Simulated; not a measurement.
# In4Sb4, a composed functional: a self-consistent calculation at fixed positions

Program: an electronic-structure code (development build), plane waves with its own PAW datasets. The cell is strained, with displaced atoms. It was generated, and needn't be a real material.

## Input

Lengths are in Å, energies in eV and positions fractional. Keys for the starting density, mixing and convergence are left out.

```yaml
crystal:
  lattice:
    - [5.578286, 2.894116, -0.091747]
    - [-0.089264, 5.863665, 3.016563]
    - [-0.097252, -0.005561, 6.043715]
  atoms:
    - { symbol: In, position: [0.957416, 0.995692, 0.00858] }
    - { symbol: In, position: [0.998919, 0.991971, 0.502539] }
    - { symbol: In, position: [0.001034, 0.457287, 0.286148] }
    - { symbol: In, position: [0.986826, 0.553099, 0.749377] }
    - { symbol: Sb, position: [0.472707, 0.276731, 0.962209] }
    - { symbol: Sb, position: [0.492856, 0.268461, 0.465224] }
    - { symbol: Sb, position: [0.481397, 0.758841, 0.201887] }
    - { symbol: Sb, position: [0.490338, 0.771499, 0.733705] }
kpoints:
  mp_grid: { grid: [3, 4, 4], shift: [0.5, 0.5, 0.0] }
magnetization:
  spin_polarized: false
scf:
  occupations: { method: fermi_dirac }
  lower_state_search: "off"
hamiltonian:
  pseudopotentials: { kind: paw }
  xc: { exchange: rpw86, correlation: lda }
basis:
  ecutwfc: 420
```

## Result

- Free energy: -49174.6522 eV per cell, -6146.8315 eV per atom (its zero depends on the PAW datasets)
- Energy extrapolated to zero smearing: -49174.5890 eV per cell
- Valence electrons: 112
- k-points at the start of the run: 24
- Spin: not polarised

Electrons near each atom are the smooth valence density's integral over a sphere (radii in Å: In 1.40, Sb 1.40). The spheres may overlap, only waves up to 11 Å⁻¹ are summed, and the values aren't ionic charges.

| Atom | Electrons |
|---|---|
| In 1 | 11.56 |
| In 2 | 11.72 |
| In 3 | 11.63 |
| In 4 | 11.67 |
| Sb 5 | 13.27 |
| Sb 6 | 13.28 |
| Sb 7 | 13.25 |
| Sb 8 | 13.28 |

Long-wave Fourier components of the smooth valence density, as its integral over the cell times exp(-iG·r), in electrons:

| h k l | d, Å | Re | Im |
|---|---|---|---|
| 1 0 0 | 5.596 | -6.98 | -1.16 |
| 0 1 1 | 5.260 | -4.65 | 3.28 |
| 0 1 0 | 5.226 | -0.20 | 1.60 |
| 0 0 1 | 5.201 | -0.13 | 0.57 |
| 1 1 0 | 5.166 | 0.87 | 3.58 |
| 1 0 -1 | 4.408 | -3.67 | 1.63 |
| 1 1 1 | 4.286 | -3.30 | -1.69 |
| 1 -1 -1 | 3.498 | -2.61 | 4.26 |
| 1 0 1 | 3.403 | -4.82 | -0.04 |
| 1 1 -1 | 3.254 | 4.76 | 2.38 |
| 1 2 1 | 3.232 | 10.4 | 1.22 |
| 1 -1 0 | 3.168 | 1.93 | 0.78 |
| 2 1 0 | 3.128 | -1.01 | 4.02 |
| 0 2 1 | 3.035 | 3.92 | -1.18 |

This state isn't known to be the ground state.
